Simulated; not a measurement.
# B8Gd4, PBE: a self-consistent calculation at fixed positions

Program: an electronic-structure code (development build), plane waves with its own PAW datasets. The cell is strained, with displaced atoms. It was generated, and needn't be a real material.

## Input

Lengths are in Å, energies in eV and positions fractional. Keys for the starting density, mixing and convergence are left out.

```yaml
crystal:
  lattice:
    - [1.620692, 2.719806, -3.798904]
    - [-3.355069, 5.524188, 0.013814]
    - [1.591895, 2.72212, 3.788464]
  atoms:
    - { symbol: B, position: [0.412204, 0.188045, 0.903591] }
    - { symbol: B, position: [0.421727, 0.69311, 0.925099] }
    - { symbol: B, position: [0.897293, 0.152277, 0.423449] }
    - { symbol: B, position: [0.907249, 0.674281, 0.426533] }
    - { symbol: B, position: [0.063913, 0.311266, 0.554329] }
    - { symbol: B, position: [0.069377, 0.822403, 0.600793] }
    - { symbol: B, position: [0.60605, 0.320072, 0.081796] }
    - { symbol: B, position: [0.574069, 0.839976, 0.088989] }
    - { symbol: Gd, position: [0.006839, 0.013183, 0.998486] }
    - { symbol: Gd, position: [0.999291, 0.513377, 0.999383] }
    - { symbol: Gd, position: [0.54281, 0.963013, 0.526964] }
    - { symbol: Gd, position: [0.498636, 0.510628, 0.472491] }
kpoints:
  mp_grid: { grid: [4, 3, 4], shift: [0.0, 0.5, 0.5] }
magnetization:
  spin_polarized: false
scf:
  occupations: { method: fermi_dirac }
  lower_state_search: "off"
hamiltonian:
  pseudopotentials: { kind: paw }
  xc: pbe
basis:
  ecutwfc: 420
```

## Result

- Free energy: -38552.5538 eV per cell, -3212.7128 eV per atom (its zero depends on the PAW datasets)
- Energy extrapolated to zero smearing: -38551.2968 eV per cell
- Valence electrons: 96
- k-points at the start of the run: 24
- Spin: not polarised

Electrons near each atom are the smooth valence density's integral over a sphere (radii in Å: B 1.15, Gd 1.40). The spheres may overlap, only waves up to 11 Å⁻¹ are summed, and the values aren't ionic charges.

| Atom | Electrons |
|---|---|
| B 1 | 2.97 |
| B 2 | 3.12 |
| B 3 | 3.25 |
| B 4 | 3.10 |
| B 5 | 3.00 |
| B 6 | 3.17 |
| B 7 | 3.06 |
| B 8 | 3.20 |
| Gd 9 | 16.23 |
| Gd 10 | 16.21 |
| Gd 11 | 16.32 |
| Gd 12 | 16.21 |

Long-wave Fourier components of the smooth valence density, as its integral over the cell times exp(-iG·r), in electrons:

| h k l | d, Å | Re | Im |
|---|---|---|---|
| 0 1 0 | 5.697 | 0.44 | 4.54 |
| 1 0 0 | 4.503 | 0.58 | 4.00 |
| 0 0 1 | 4.477 | 0.18 | 0.20 |
| 0 1 1 | 4.444 | -0.31 | 1.00 |
| 1 1 0 | 4.442 | 0.21 | -1.00 |
| 1 0 -1 | 3.794 | 35.0 | -4.68 |
| 1 -1 -1 | 3.167 | -1.84 | -3.52 |
| 1 1 1 | 3.159 | -0.39 | -4.12 |
| 1 1 -1 | 3.148 | 0.44 | 3.03 |
| 1 -1 0 | 3.021 | 1.03 | 5.46 |
| 0 1 -1 | 3.005 | 0.65 | -6.65 |
| 0 2 1 | 2.975 | 0.00 | -6.55 |
| 1 2 0 | 2.966 | 0.28 | -4.85 |
| 0 2 0 | 2.849 | 32.3 | -0.11 |

This state isn't known to be the ground state.
